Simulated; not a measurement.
# In2Si2O7, r2SCAN: a self-consistent calculation at fixed positions

Program: an electronic-structure code (development build), plane waves with its own PAW datasets. The cell is a slab in vacuum. It was generated, and needn't be a real material.

## Input

Lengths are in Å, energies in eV and positions fractional. Keys for the starting density, mixing and convergence are left out.

```yaml
crystal:
  lattice:
    - [5.469756, 0.0, 0.0]
    - [1.699696, -6.382052, 0.0]
    - [0.0, 0.0, 15.321028]
  atoms:
    - { symbol: In, position: [0.288166, 0.364434, 0.023281] }
    - { symbol: In, position: [0.653192, 0.018937, 0.17521] }
    - { symbol: Si, position: [0.214042, 0.872524, 0.05558] }
    - { symbol: Si, position: [0.750698, 0.493256, 0.147864] }
    - { symbol: O, position: [0.946751, 0.409701, 0.221752] }
    - { symbol: O, position: [0.381477, 0.646361, 0.021955] }
    - { symbol: O, position: [0.572356, 0.720872, 0.183] }
    - { symbol: O, position: [0.364967, 0.054382, 0.066931] }
    - { symbol: O, position: [0.905457, 0.503322, 0.060286] }
    - { symbol: O, position: [0.572497, 0.320642, 0.133766] }
    - { symbol: O, position: [0.043306, 0.865412, 0.138957] }
kpoints:
  mp_grid: { grid: [4, 3, 1], shift: [0.0, 0.5, 0.0] }
magnetization:
  spin_polarized: false
scf:
  occupations: { method: cold, width: 0.2352 }
  lower_state_search: "off"
hamiltonian:
  pseudopotentials: { kind: paw }
  xc: r2scan
basis:
  ecutwfc: 500
```

## Result

- Free energy: -16480.8014 eV per cell, -1498.2547 eV per atom (its zero depends on the PAW datasets)
- Energy extrapolated to zero smearing: -16480.8096 eV per cell
- Valence electrons: 76
- k-points at the start of the run: 7
- Spin: not polarised

Electrons near each atom are the smooth valence density's integral over a sphere (radii in Å: In 1.40, Si 1.40, O 0.95). The spheres may overlap, only waves up to 11 Å⁻¹ are summed, and the values aren't ionic charges.

| Atom | Electrons |
|---|---|
| In 1 | 11.44 |
| In 2 | 11.35 |
| Si 3 | 6.11 |
| Si 4 | 7.30 |
| O 5 | 5.73 |
| O 6 | 5.79 |
| O 7 | 5.75 |
| O 8 | 5.84 |
| O 9 | 5.82 |
| O 10 | 5.82 |
| O 11 | 5.77 |

Long-wave Fourier components of the smooth valence density, as its integral over the cell times exp(-iG·r), in electrons:

| h k l | d, Å | Re | Im |
|---|---|---|---|
| 0 0 1 | 15.321 | 52.0 | -43.3 |
| 0 0 2 | 7.660 | 8.31 | -45.6 |
| 0 1 0 | 6.382 | -6.06 | -3.13 |
| 0 1 1 | 5.891 | -6.84 | -4.53 |
| 0 1 -1 | 5.891 | -6.07 | -1.18 |
| 1 0 0 | 5.285 | -10.0 | -1.03 |
| 0 0 3 | 5.107 | -10.2 | -17.6 |
| 1 0 1 | 4.997 | 1.90 | -4.76 |
| 1 0 -1 | 4.997 | -19.0 | -13.5 |
| 0 1 2 | 4.903 | -9.70 | -6.29 |
| 0 1 -2 | 4.903 | -9.12 | -0.07 |
| 1 1 0 | 4.709 | -8.56 | 3.49 |
| 1 1 1 | 4.502 | -4.59 | 9.78 |
| 1 1 -1 | 4.502 | -4.95 | -0.46 |

This state isn't known to be the ground state.
